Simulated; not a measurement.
# BF4, PBE: a self-consistent calculation at fixed positions

Program: an electronic-structure code (development build), plane waves with its own PAW datasets. The cell is a known structure type with other elements put in, at an estimated volume. It was generated, and needn't be a real material.

## Input

Lengths are in Å, energies in eV and positions fractional. Keys for the starting density, mixing and convergence are left out.

```yaml
crystal:
  lattice:
    - [-2.559742, 2.559742, 2.559742]
    - [2.559742, -2.559742, 2.559742]
    - [2.559742, 2.559742, -2.559742]
  atoms:
    - { symbol: B, position: [0.0, 0.0, 0.0] }
    - { symbol: F, position: [0.344, 0.344, 0.344] }
    - { symbol: F, position: [0.656, 0.0, 0.0] }
    - { symbol: F, position: [0.0, 0.0, 0.656] }
    - { symbol: F, position: [0.0, 0.656, 0.0] }
kpoints:
  mp_grid: { grid: [5, 5, 5], shift: [0.0, 0.0, 0.0] }
magnetization:
  spin_polarized: false
scf:
  occupations: { method: fermi_dirac, width: 0.0262 }
  lower_state_search: "off"
hamiltonian:
  pseudopotentials: { kind: paw }
  xc: pbe
basis:
  ecutwfc: 420
```

## Result

- Free energy: -3387.8804 eV per cell, -677.5761 eV per atom (its zero depends on the PAW datasets)
- Energy extrapolated to zero smearing: -3387.8698 eV per cell
- Valence electrons: 31
- k-points at the start of the run: 10
- Spin: not polarised

Electrons near each atom are the smooth valence density's integral over a sphere (radii in Å: B 1.15, F 0.96). The spheres may overlap, only waves up to 11 Å⁻¹ are summed, and the values aren't ionic charges.

| Atom | Electrons |
|---|---|
| B 1 | 4.12 |
| F 2 | 6.62 |
| F 3 | 6.62 |
| F 4 | 6.62 |
| F 5 | 6.62 |

Long-wave Fourier components of the smooth valence density, as its integral over the cell times exp(-iG·r), in electrons:

| h k l | d, Å | Re | Im |
|---|---|---|---|
| 0 0 1 | 3.620 | 6.51 | 0.00 |
| 0 1 0 | 3.620 | 6.51 | 0.00 |
| 0 1 -1 | 3.620 | 6.51 | 0.00 |
| 1 0 0 | 3.620 | 6.51 | 0.00 |
| 1 0 -1 | 3.620 | 6.51 | 0.00 |
| 1 -1 0 | 3.620 | 6.51 | 0.00 |
| 1 1 -1 | 2.560 | -10.0 | 0.00 |
| 1 -1 1 | 2.560 | -10.0 | 0.00 |
| 1 -1 -1 | 2.560 | -10.0 | 0.00 |
| 0 1 1 | 2.090 | -1.56 | 10.7 |
| 0 1 -2 | 2.090 | -1.56 | 10.7 |
| 1 0 1 | 2.090 | -1.56 | 10.7 |
| 1 0 -2 | 2.090 | -1.56 | 10.7 |
| 1 -2 0 | 2.090 | -1.56 | 10.7 |

This state isn't known to be the ground state.
